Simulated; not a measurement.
# B2Ag2Sr, a composed functional: a self-consistent calculation at fixed positions

Program: an electronic-structure code (development build), plane waves with its own PAW datasets. The cell is a known structure type with other elements put in, at an estimated volume. It was generated, and needn't be a real material.

## Input

Lengths are in Å, energies in eV and positions fractional. Keys for the starting density, mixing and convergence are left out.

```yaml
crystal:
  lattice:
    - [0.0, 4.09692, 0.0]
    - [4.09692, 0.0, 0.0]
    - [2.04846, 2.04846, -4.901338]
  atoms:
    - { symbol: B, position: [0.389, 0.389, 0.222] }
    - { symbol: B, position: [0.611, 0.611, 0.778] }
    - { symbol: Ag, position: [0.75, 0.25, 0.5] }
    - { symbol: Ag, position: [0.25, 0.75, 0.5] }
    - { symbol: Sr, position: [0.0, 0.0, 0.0] }
kpoints:
  mp_grid: { grid: [5, 5, 4], shift: [0.5, 0.5, 0.0] }
magnetization:
  spin_polarized: false
scf:
  occupations: { method: fermi_dirac }
  lower_state_search: "off"
hamiltonian:
  pseudopotentials: { kind: paw }
  xc: { exchange: r2scan, correlation: pbe }
basis:
  ecutwfc: 500
```

## Result

- Free energy: -19072.6451 eV per cell, -3814.5290 eV per atom (its zero depends on the PAW datasets)
- Energy extrapolated to zero smearing: -19072.5907 eV per cell
- Valence electrons: 54
- k-points at the start of the run: 33
- Spin: not polarised

Electrons near each atom are the smooth valence density's integral over a sphere (radii in Å: B 1.15, Ag 1.40, Sr 1.40). The spheres may overlap, only waves up to 11 Å⁻¹ are summed, and the values aren't ionic charges.

| Atom | Electrons |
|---|---|
| B 1 | 2.42 |
| B 2 | 2.42 |
| Ag 3 | 18.22 |
| Ag 4 | 18.22 |
| Sr 5 | 8.11 |

Long-wave Fourier components of the smooth valence density, as its integral over the cell times exp(-iG·r), in electrons:

| h k l | d, Å | Re | Im |
|---|---|---|---|
| 0 0 1 | 4.901 | -24.3 | 0.00 |
| 0 1 0 | 3.780 | 3.06 | 0.00 |
| 0 1 1 | 3.780 | 3.06 | 0.00 |
| 1 0 0 | 3.780 | 3.06 | 0.00 |
| 1 0 1 | 3.780 | 3.06 | 0.00 |
| 1 1 1 | 2.897 | -17.7 | 0.00 |
| 1 -1 0 | 2.897 | -17.7 | 0.00 |
| 0 1 2 | 2.555 | 4.65 | 0.00 |
| 0 1 -1 | 2.555 | 4.64 | 0.00 |
| 1 0 2 | 2.555 | 4.65 | 0.00 |
| 1 0 -1 | 2.555 | 4.64 | 0.00 |
| 1 1 0 | 2.494 | 25.5 | 0.00 |
| 1 1 2 | 2.494 | 25.5 | 0.00 |
| 1 -1 1 | 2.494 | 25.5 | 0.00 |

This state isn't known to be the ground state.
